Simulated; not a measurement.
# HoYb2As2Co, r2SCAN: a self-consistent calculation at fixed positions

Program: an electronic-structure code (development build), plane waves with its own PAW datasets. The cell is a crystal's, with a point defect. It was generated, and needn't be a real material.

## Input

Lengths are in Å, energies in eV and positions fractional. Keys for the starting density, mixing and convergence are left out.

```yaml
crystal:
  lattice:
    - [2.262674, 4.301534, 0.060751]
    - [-2.180475, 4.254076, 0.102682]
    - [-0.068887, 0.155017, 7.90432]
  atoms:
    - { symbol: Ho, position: [0.002746, 0.988256, 0.995789] }
    - { symbol: Yb, position: [0.329554, 0.340302, 0.630352] }
    - { symbol: Yb, position: [0.673114, 0.667062, 0.369536] }
    - { symbol: As, position: [0.331814, 0.337279, 0.248241] }
    - { symbol: As, position: [0.667395, 0.672332, 0.741577] }
    - { symbol: Co, position: [0.012904, 0.051581, 0.47118] }
kpoints:
  mp_grid: { grid: [5, 5, 3], shift: [0.5, 0.5, 0.0] }
magnetization:
  spin_polarized: false
scf:
  occupations: { method: fermi_dirac }
  lower_state_search: standard
hamiltonian:
  pseudopotentials: { kind: paw }
  xc: r2scan
basis:
  ecutwfc: 500
```

## Result

- Free energy: -53803.6349 eV per cell, -8967.2725 eV per atom (its zero depends on the PAW datasets)
- Energy extrapolated to zero smearing: -53803.2570 eV per cell
- Valence electrons: 116
- k-points at the start of the run: 38
- Spin: not polarised

Electrons near each atom are the smooth valence density's integral over a sphere (radii in Å: Ho 1.40, Yb 1.40, As 1.40, Co 1.39). The spheres may overlap, only waves up to 11 Å⁻¹ are summed, and the values aren't ionic charges.

| Atom | Electrons |
|---|---|
| Ho 1 | 18.74 |
| Yb 2 | 22.12 |
| Yb 3 | 22.23 |
| As 4 | 14.12 |
| As 5 | 14.16 |
| Co 6 | 16.43 |

Long-wave Fourier components of the smooth valence density, as its integral over the cell times exp(-iG·r), in electrons:

| h k l | d, Å | Re | Im |
|---|---|---|---|
| 0 0 1 | 7.899 | -27.9 | -2.44 |
| 1 1 0 | 4.275 | -2.59 | -3.89 |
| 1 0 0 | 3.976 | 0.54 | -1.29 |
| 0 0 2 | 3.949 | 2.98 | 4.37 |
| 0 1 0 | 3.909 | -1.93 | -2.56 |
| 1 1 1 | 3.822 | 11.7 | 4.84 |
| 1 1 -1 | 3.700 | 20.0 | 8.22 |
| 1 0 1 | 3.553 | 16.8 | -2.20 |
| 0 1 1 | 3.552 | 17.3 | 2.63 |
| 1 0 -1 | 3.549 | 9.91 | 2.41 |
| 0 1 -1 | 3.456 | 12.7 | 6.29 |
| 1 1 2 | 2.959 | 64.7 | 0.38 |
| 1 1 -2 | 2.846 | 6.18 | -8.65 |
| 0 1 2 | 2.827 | 9.48 | 2.99 |

This state isn't known to be the ground state.
